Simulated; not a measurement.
# HfCuGa3, r2SCAN: a self-consistent calculation at fixed positions

Program: an electronic-structure code (development build), plane waves with its own PAW datasets. The cell is a known structure type with other elements put in, then strained and with its atoms displaced. It was generated, and needn't be a real material.

## Input

Lengths are in Å, energies in eV and positions fractional. Keys for the starting density, mixing and convergence are left out.

```yaml
crystal:
  lattice:
    - [0.038981, 4.109251, 0.056534]
    - [3.95746, 0.038981, 0.028948]
    - [1.961209, 2.001834, -5.056516]
  atoms:
    - { symbol: Hf, position: [0.097333, 0.109559, 0.785455] }
    - { symbol: Cu, position: [0.517656, 0.515633, 0.957616] }
    - { symbol: Ga, position: [0.845122, 0.339318, 0.275925] }
    - { symbol: Ga, position: [0.376994, 0.853082, 0.26308] }
    - { symbol: Ga, position: [0.727857, 0.712498, 0.523625] }
kpoints:
  mp_grid: { grid: [5, 5, 4], shift: [0.0, 0.5, 0.0] }
magnetization:
  spin_polarized: false
scf:
  occupations: { method: gaussian, width: 0.046 }
  lower_state_search: "off"
hamiltonian:
  pseudopotentials: { kind: paw }
  xc: r2scan
basis:
  ecutwfc: 500
```

## Result

- Free energy: -33735.1863 eV per cell, -6747.0373 eV per atom (its zero depends on the PAW datasets)
- Energy extrapolated to zero smearing: -33735.1860 eV per cell
- Valence electrons: 84
- k-points at the start of the run: 51
- Spin: not polarised

Electrons near each atom are the smooth valence density's integral over a sphere (radii in Å: Hf 1.40, Cu 1.40, Ga 1.40). The spheres may overlap, only waves up to 11 Å⁻¹ are summed, and the values aren't ionic charges.

| Atom | Electrons |
|---|---|
| Hf 1 | 23.69 |
| Cu 2 | 18.85 |
| Ga 3 | 12.28 |
| Ga 4 | 12.26 |
| Ga 5 | 12.62 |

Long-wave Fourier components of the smooth valence density, as its integral over the cell times exp(-iG·r), in electrons:

| h k l | d, Å | Re | Im |
|---|---|---|---|
| 0 0 1 | 5.097 | 7.62 | 5.48 |
| 1 0 0 | 3.847 | -2.68 | 1.88 |
| 1 0 1 | 3.774 | -0.41 | 1.38 |
| 0 1 0 | 3.706 | -2.40 | -1.48 |
| 0 1 1 | 3.671 | 0.58 | -0.87 |
| 1 1 1 | 2.877 | 22.2 | 1.04 |
| 1 -1 0 | 2.823 | 21.9 | 1.91 |
| 1 0 -1 | 2.655 | -17.6 | -19.8 |
| 0 1 -1 | 2.596 | -15.8 | -15.6 |
| 1 0 2 | 2.583 | -18.4 | 15.9 |
| 0 1 2 | 2.560 | -17.7 | 16.1 |
| 0 0 2 | 2.549 | -10.3 | 15.1 |
| 1 1 0 | 2.538 | 13.8 | -36.3 |
| 1 -1 -1 | 2.479 | 9.44 | -34.5 |

This state isn't known to be the ground state.
